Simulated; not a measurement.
# Sn2Au2Mg2, a composed functional: a self-consistent calculation at fixed positions

Program: an electronic-structure code (development build), plane waves with its own PAW datasets. The cell is a known structure type with other elements put in, then strained and with its atoms displaced. It was generated, and needn't be a real material.

## Input

Lengths are in Å, energies in eV and positions fractional. Keys for the starting density, mixing and convergence are left out.

```yaml
crystal:
  lattice:
    - [2.22232, 3.831641, -0.00331]
    - [-2.218769, 3.829591, -0.002784]
    - [-0.000995, -0.006654, 8.395708]
  atoms:
    - { symbol: Sn, position: [0.333369, 0.28675, 0.748755] }
    - { symbol: Sn, position: [0.618671, 0.653368, 0.26642] }
    - { symbol: Au, position: [0.999921, 0.996761, 0.976115] }
    - { symbol: Au, position: [0.034947, 0.073866, 0.489444] }
    - { symbol: Mg, position: [0.291182, 0.366383, 0.251822] }
    - { symbol: Mg, position: [0.656788, 0.592402, 0.72566] }
kpoints:
  mp_grid: { grid: [3, 3, 1], shift: [0, 0, 0] }
magnetization:
  spin_polarized: false
scf:
  occupations: { method: fermi_dirac, width: 0.0146 }
hamiltonian:
  pseudopotentials: { kind: paw }
  xc:
    exchange: pbe
    correlation: pbe
    exx: [{ coeff: 0.172, omega: 0.526 }, { coeff: 0.037 }]
basis:
  ecutwfc: 420
```

## Result

The hybrid ran on the mesh above. Its free energy and density were then corrected to a 5×5×2 mesh, by adding the change that a PBE run showed between the two meshes.

- Free energy: -42201.1807 eV per cell, -7033.5301 eV per atom (its zero depends on the PAW datasets)
- Valence electrons: 86
- k-points at the start of the run: 5
- Spin: not polarised

Electrons near each atom are the smooth valence density's integral over a sphere (radii in Å: Sn 1.40, Au 1.40, Mg 1.40). The spheres may overlap, only waves up to 11 Å⁻¹ are summed, and the values aren't ionic charges.

| Atom | Electrons |
|---|---|
| Sn 1 | 12.35 |
| Sn 2 | 12.36 |
| Au 3 | 17.67 |
| Au 4 | 17.78 |
| Mg 5 | 9.20 |
| Mg 6 | 9.19 |

Long-wave Fourier components of the smooth valence density, as its integral over the cell times exp(-iG·r), in electrons:

| h k l | d, Å | Re | Im |
|---|---|---|---|
| 0 0 1 | 8.396 | -3.10 | 1.44 |
| 0 0 2 | 4.198 | -7.56 | 6.01 |
| 1 0 0 | 3.844 | 9.39 | -5.91 |
| 0 1 0 | 3.841 | 7.02 | -9.02 |
| 1 1 0 | 3.831 | 12.2 | -12.8 |
| 1 0 -1 | 3.496 | 1.14 | 0.43 |
| 1 0 1 | 3.494 | 2.06 | 2.52 |
| 0 1 -1 | 3.493 | -3.44 | 1.85 |
| 0 1 1 | 3.492 | 9.18 | 8.06 |
| 1 1 -1 | 3.487 | 5.27 | 10.5 |
| 1 1 1 | 3.483 | 0.93 | 10.6 |
| 1 0 -2 | 2.836 | 35.1 | -4.44 |
| 0 1 -2 | 2.834 | 36.3 | -7.32 |
| 1 0 2 | 2.833 | 37.2 | 5.07 |

This state isn't known to be the ground state.
